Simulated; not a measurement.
# Sb2Rb2Mn2, r2SCAN: a self-consistent calculation at fixed positions

Program: an electronic-structure code (development build), plane waves with its own PAW datasets. The cell is strained, with displaced atoms. It was generated, and needn't be a real material.

## Input

Lengths are in Å, energies in eV and positions fractional. Keys for the starting density, mixing and convergence are left out.

```yaml
crystal:
  lattice:
    - [4.899952, -0.132567, 0.02215]
    - [-0.132567, 4.797369, -0.046145]
    - [0.039613, -0.082526, 8.570617]
  atoms:
    - { symbol: Sb, position: [0.000164, 0.525733, 0.17816] }
    - { symbol: Sb, position: [0.537251, 0.974372, 0.819981] }
    - { symbol: Rb, position: [0.004577, 0.553379, 0.643723] }
    - { symbol: Rb, position: [0.484849, 0.016243, 0.364987] }
    - { symbol: Mn, position: [0.007365, 0.970062, 0.005723] }
    - { symbol: Mn, position: [0.485417, 0.44253, 0.966296] }
kpoints:
  mp_grid: { grid: [4, 4, 2], shift: [0.0, 0.0, 0.5] }
magnetization:
  spin_polarized: false
scf:
  occupations: { method: fermi_dirac }
  lower_state_search: "off"
hamiltonian:
  pseudopotentials: { kind: paw }
  xc: r2scan
basis:
  ecutwfc: 500
```

## Result

- Free energy: -27358.2551 eV per cell, -4559.7092 eV per atom (its zero depends on the PAW datasets)
- Energy extrapolated to zero smearing: -27358.0721 eV per cell
- Valence electrons: 78
- k-points at the start of the run: 16
- Spin: not polarised

Electrons near each atom are the smooth valence density's integral over a sphere (radii in Å: Sb 1.40, Rb 1.40, Mn 1.40). The spheres may overlap, only waves up to 11 Å⁻¹ are summed, and the values aren't ionic charges.

| Atom | Electrons |
|---|---|
| Sb 1 | 13.09 |
| Sb 2 | 13.16 |
| Rb 3 | 7.48 |
| Rb 4 | 7.46 |
| Mn 5 | 14.03 |
| Mn 6 | 14.03 |

Long-wave Fourier components of the smooth valence density, as the integral over the cell of the density times exp(-iG·r), in electrons:

| h k l | d, Å | Re | Im |
|---|---|---|---|
| 0 0 1 | 8.569 | 30.2 | 2.82 |
| 1 0 0 | 4.894 | 0.40 | 0.22 |
| 0 1 0 | 4.791 | 0.92 | 3.15 |
| 0 0 2 | 4.285 | 6.87 | 4.11 |
| 1 0 1 | 4.265 | -1.67 | -14.4 |
| 1 0 -1 | 4.235 | 3.23 | 14.1 |
| 0 1 -1 | 4.216 | 1.26 | -9.77 |
| 0 1 1 | 4.149 | -0.64 | 7.32 |
| 1 -1 0 | 3.521 | -6.97 | -5.88 |
| 1 1 0 | 3.334 | -7.57 | 10.4 |
| 1 -1 1 | 3.280 | 15.1 | -0.77 |
| 1 0 2 | 3.237 | -0.52 | -31.2 |
| 1 -1 -1 | 3.234 | 22.5 | -5.30 |
| 0 1 -2 | 3.224 | -2.07 | -21.7 |

This state isn't known to be the ground state. Spin polarisation was switched off, and a magnetic state may lie much lower.
